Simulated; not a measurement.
# Bi2Cd2I2Se4, HSE06: a self-consistent calculation at fixed positions

Program: an electronic-structure code (development build), plane waves with its own PAW datasets. The cell matches entry 4001496 of the Crystallography Open Database, at 0.971 times its volume per atom.

## Input

Lengths are in Å, energies in eV and positions fractional. Keys for the starting density, mixing and convergence are left out.

```yaml
crystal:
  lattice:
    - [0.0, 4.151501, 0.0]
    - [6.76352, -2.07575, 0.0]
    - [0.155038, 0.0, -10.093336]
  atoms:
    - { symbol: Bi, position: [0.28679, 0.57358, 0.31286] }
    - { symbol: Bi, position: [0.71321, 0.42642, 0.68714] }
    - { symbol: Cd, position: [0.0, 0.0, 0.5] }
    - { symbol: Cd, position: [0.0, 0.0, 0.0] }
    - { symbol: I, position: [0.36088, 0.72176, 0.9234] }
    - { symbol: I, position: [0.63912, 0.27824, 0.0766] }
    - { symbol: Se, position: [0.92128, 0.84256, 0.25835] }
    - { symbol: Se, position: [0.07872, 0.15744, 0.74165] }
    - { symbol: Se, position: [0.35803, 0.71606, 0.55798] }
    - { symbol: Se, position: [0.64197, 0.28394, 0.44202] }
kpoints:
  mp_grid: { grid: [3, 2, 1], shift: [0, 0, 0] }
magnetization:
  spin_polarized: false
scf:
  occupations: { method: fermi_dirac }
hamiltonian:
  pseudopotentials: { kind: paw }
  xc: hse06
basis:
  ecutwfc: 420
```

## Result

The hybrid ran on the mesh above. Its free energy and density were then corrected to a 5×3×2 mesh, by adding the change that a PBE run showed between the two meshes.

- Free energy: -78239.1788 eV per cell, -7823.9179 eV per atom (its zero depends on the PAW datasets)
- Valence electrons: 168
- k-points at the start of the run: 4
- Spin: not polarised

Electrons near each atom are the smooth valence density's integral over a sphere (radii in Å: Bi 1.40, Cd 1.40, I 1.40, Se 1.40). The spheres may overlap, only waves up to 11 Å⁻¹ are summed, and the values aren't ionic charges.

| Atom | Electrons |
|---|---|
| Bi 1 | 12.67 |
| Bi 2 | 12.67 |
| Cd 3 | 18.64 |
| Cd 4 | 18.62 |
| I 5 | 15.14 |
| I 6 | 15.14 |
| Se 7 | 15.04 |
| Se 8 | 15.04 |
| Se 9 | 15.03 |
| Se 10 | 15.03 |

Long-wave Fourier components of the smooth valence density, as its integral over the cell times exp(-iG·r), in electrons:

| h k l | d, Å | Re | Im |
|---|---|---|---|
| 0 0 1 | 10.093 | -12.5 | 0.00 |
| 0 1 0 | 6.763 | 18.0 | 0.00 |
| 0 1 1 | 5.659 | 19.1 | 0.00 |
| 0 1 -1 | 5.579 | -1.98 | 0.00 |
| 0 0 2 | 5.047 | 27.0 | 0.00 |
| 0 1 2 | 4.075 | 11.4 | 0.00 |
| 0 1 -2 | 4.015 | 35.7 | 0.00 |
| 1 0 0 | 3.969 | 17.1 | 0.00 |
| 1 -1 0 | 3.969 | 17.1 | 0.00 |
| 1 0 1 | 3.699 | 11.3 | 0.00 |
| 1 -1 -1 | 3.699 | 11.3 | 0.00 |
| 1 -1 1 | 3.688 | -8.49 | 0.00 |
| 1 0 -1 | 3.688 | -8.49 | 0.00 |
| 0 2 0 | 3.381 | -12.1 | 0.00 |

This state isn't known to be the ground state.
